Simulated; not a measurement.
# Ni8Ce2Cd2, PBE: a self-consistent calculation at fixed positions

Program: an electronic-structure code (development build), plane waves with its own PAW datasets. The cell is strained, with displaced atoms. It was generated, and needn't be a real material.

## Input

Lengths are in Å, energies in eV and positions fractional. Keys for the starting density, mixing and convergence are left out.

```yaml
crystal:
  lattice:
    - [-7.040371, 3.364645, 3.838774]
    - [3.465416, 0.13346, 3.595776]
    - [3.67219, 3.741968, -0.073314]
  atoms:
    - { symbol: Ni, position: [0.317428, 0.922385, 0.001708] }
    - { symbol: Ni, position: [0.826207, 0.497346, 0.431474] }
    - { symbol: Ni, position: [0.038611, 0.633057, 0.736763] }
    - { symbol: Ni, position: [0.579429, 0.215053, 0.155626] }
    - { symbol: Ni, position: [0.313411, 0.984992, 0.412974] }
    - { symbol: Ni, position: [0.832138, 0.505953, 0.916819] }
    - { symbol: Ni, position: [0.311584, 0.392881, 0.951243] }
    - { symbol: Ni, position: [0.807639, 0.88381, 0.459457] }
    - { symbol: Ce, position: [0.121573, 0.366686, 0.437521] }
    - { symbol: Ce, position: [0.636749, 0.956089, 0.814036] }
    - { symbol: Cd, position: [0.013313, 3.6e-05, 0.00703] }
    - { symbol: Cd, position: [0.486828, 0.563016, 0.415696] }
kpoints:
  mp_grid: { grid: [2, 4, 4], shift: [0.0, 0.0, 0.5] }
magnetization:
  spin_polarized: false
scf:
  occupations: { method: fermi_dirac }
  lower_state_search: "off"
hamiltonian:
  pseudopotentials: { kind: paw }
  xc: pbe
basis:
  ecutwfc: 420
```

## Result

- Free energy: -76378.7468 eV per cell, -6364.8956 eV per atom (its zero depends on the PAW datasets)
- Energy extrapolated to zero smearing: -76378.5360 eV per cell
- Valence electrons: 208
- k-points at the start of the run: 16
- Spin: not polarised

Electrons near each atom are the smooth valence density's integral over a sphere (radii in Å: Ni 1.38, Ce 1.40, Cd 1.40). The spheres may overlap, only waves up to 11 Å⁻¹ are summed, and the values aren't ionic charges.

| Atom | Electrons |
|---|---|
| Ni 1 | 17.83 |
| Ni 2 | 17.99 |
| Ni 3 | 17.97 |
| Ni 4 | 17.61 |
| Ni 5 | 17.64 |
| Ni 6 | 17.98 |
| Ni 7 | 17.75 |
| Ni 8 | 18.07 |
| Ce 9 | 9.46 |
| Ce 10 | 9.40 |
| Cd 11 | 18.92 |
| Cd 12 | 18.91 |

Long-wave Fourier components of the smooth valence density, as its integral over the cell times exp(-iG·r), in electrons:

| h k l | d, Å | Re | Im |
|---|---|---|---|
| 1 0 0 | 8.258 | 4.60 | 0.51 |
| 0 0 1 | 4.450 | 7.11 | -8.62 |
| 1 0 -1 | 4.325 | 0.85 | -47.9 |
| 1 -1 -1 | 4.321 | -1.10 | -3.67 |
| 0 1 0 | 4.317 | -6.13 | 8.94 |
| 0 1 1 | 4.209 | -1.51 | -35.7 |
| 2 0 0 | 4.129 | -7.58 | 35.3 |
| 1 -1 0 | 4.001 | -2.39 | -36.5 |
| 1 1 0 | 3.672 | -12.1 | -2.45 |
| 1 0 1 | 3.607 | 4.88 | 8.17 |
| 2 -1 -1 | 3.535 | 10.1 | -4.45 |
| 2 0 -1 | 3.415 | 1.24 | -7.56 |
| 1 1 1 | 3.359 | -0.16 | -9.06 |
| 2 -1 0 | 3.153 | 6.93 | -9.53 |

This state isn't known to be the ground state.
